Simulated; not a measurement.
# ZrB12, r2SCAN: a self-consistent calculation at fixed positions

Program: an electronic-structure code (development build), plane waves with its own PAW datasets. The cell is strained, with displaced atoms. It was generated, and needn't be a real material.

## Input

Lengths are in Å, energies in eV and positions fractional. Keys for the starting density, mixing and convergence are left out.

```yaml
crystal:
  lattice:
    - [-0.015235, 3.673598, 3.593014]
    - [3.804935, -0.001001, 3.578781]
    - [3.855188, 3.709617, -0.051253]
  atoms:
    - { symbol: Zr, position: [0.002215, 0.988465, 0.005429] }
    - { symbol: B, position: [0.836458, 0.497829, 0.491758] }
    - { symbol: B, position: [0.8208, 0.498089, 0.158841] }
    - { symbol: B, position: [0.499374, 0.852419, 0.140683] }
    - { symbol: B, position: [0.508655, 0.825757, 0.500056] }
    - { symbol: B, position: [0.186258, 0.482583, 0.502002] }
    - { symbol: B, position: [0.50828, 0.138743, 0.500017] }
    - { symbol: B, position: [0.501721, 0.161945, 0.836369] }
    - { symbol: B, position: [0.160474, 0.472189, 0.85124] }
    - { symbol: B, position: [0.15171, 0.830912, 0.515878] }
    - { symbol: B, position: [0.513292, 0.499608, 0.831964] }
    - { symbol: B, position: [0.497314, 0.51284, 0.133508] }
    - { symbol: B, position: [0.842618, 0.184956, 0.470142] }
kpoints:
  mp_grid: { grid: [4, 4, 4], shift: [0.0, 0.5, 0.0] }
magnetization:
  spin_polarized: false
scf:
  occupations: { method: fermi_dirac }
  lower_state_search: "off"
hamiltonian:
  pseudopotentials: { kind: paw }
  xc: r2scan
basis:
  ecutwfc: 500
```

## Result

- Free energy: -6075.3139 eV per cell, -467.3318 eV per atom (its zero depends on the PAW datasets)
- Energy extrapolated to zero smearing: -6075.2904 eV per cell
- Valence electrons: 48
- k-points at the start of the run: 32
- Spin: not polarised

Electrons near each atom are the smooth valence density's integral over a sphere (radii in Å: Zr 1.40, B 1.15). The spheres may overlap, only waves up to 11 Å⁻¹ are summed, and the values aren't ionic charges.

| Atom | Electrons |
|---|---|
| Zr 1 | 9.94 |
| B 2 | 3.52 |
| B 3 | 3.64 |
| B 4 | 3.45 |
| B 5 | 3.60 |
| B 6 | 3.42 |
| B 7 | 3.44 |
| B 8 | 3.56 |
| B 9 | 3.46 |
| B 10 | 3.32 |
| B 11 | 3.60 |
| B 12 | 3.53 |
| B 13 | 3.60 |

Long-wave Fourier components of the smooth valence density, as its integral over the cell times exp(-iG·r), in electrons:

| h k l | d, Å | Re | Im |
|---|---|---|---|
| 0 0 1 | 4.337 | 2.90 | -0.19 |
| 1 0 0 | 4.281 | 1.94 | 0.30 |
| 0 1 0 | 4.261 | 2.20 | 0.16 |
| 1 1 1 | 4.257 | 2.43 | -0.20 |
| 0 1 1 | 3.837 | 6.68 | 0.21 |
| 1 0 1 | 3.692 | 6.80 | -0.82 |
| 1 1 0 | 3.611 | 6.31 | -0.28 |
| 1 1 2 | 2.673 | 1.48 | -0.42 |
| 1 0 -1 | 2.653 | 0.98 | 0.34 |
| 1 -1 0 | 2.648 | 1.66 | -0.14 |
| 1 2 1 | 2.607 | 1.57 | 0.90 |
| 0 1 -1 | 2.595 | 1.56 | 0.64 |
| 2 1 1 | 2.569 | 0.89 | -0.14 |
| 0 1 2 | 2.312 | 6.90 | 0.24 |

This state isn't known to be the ground state.
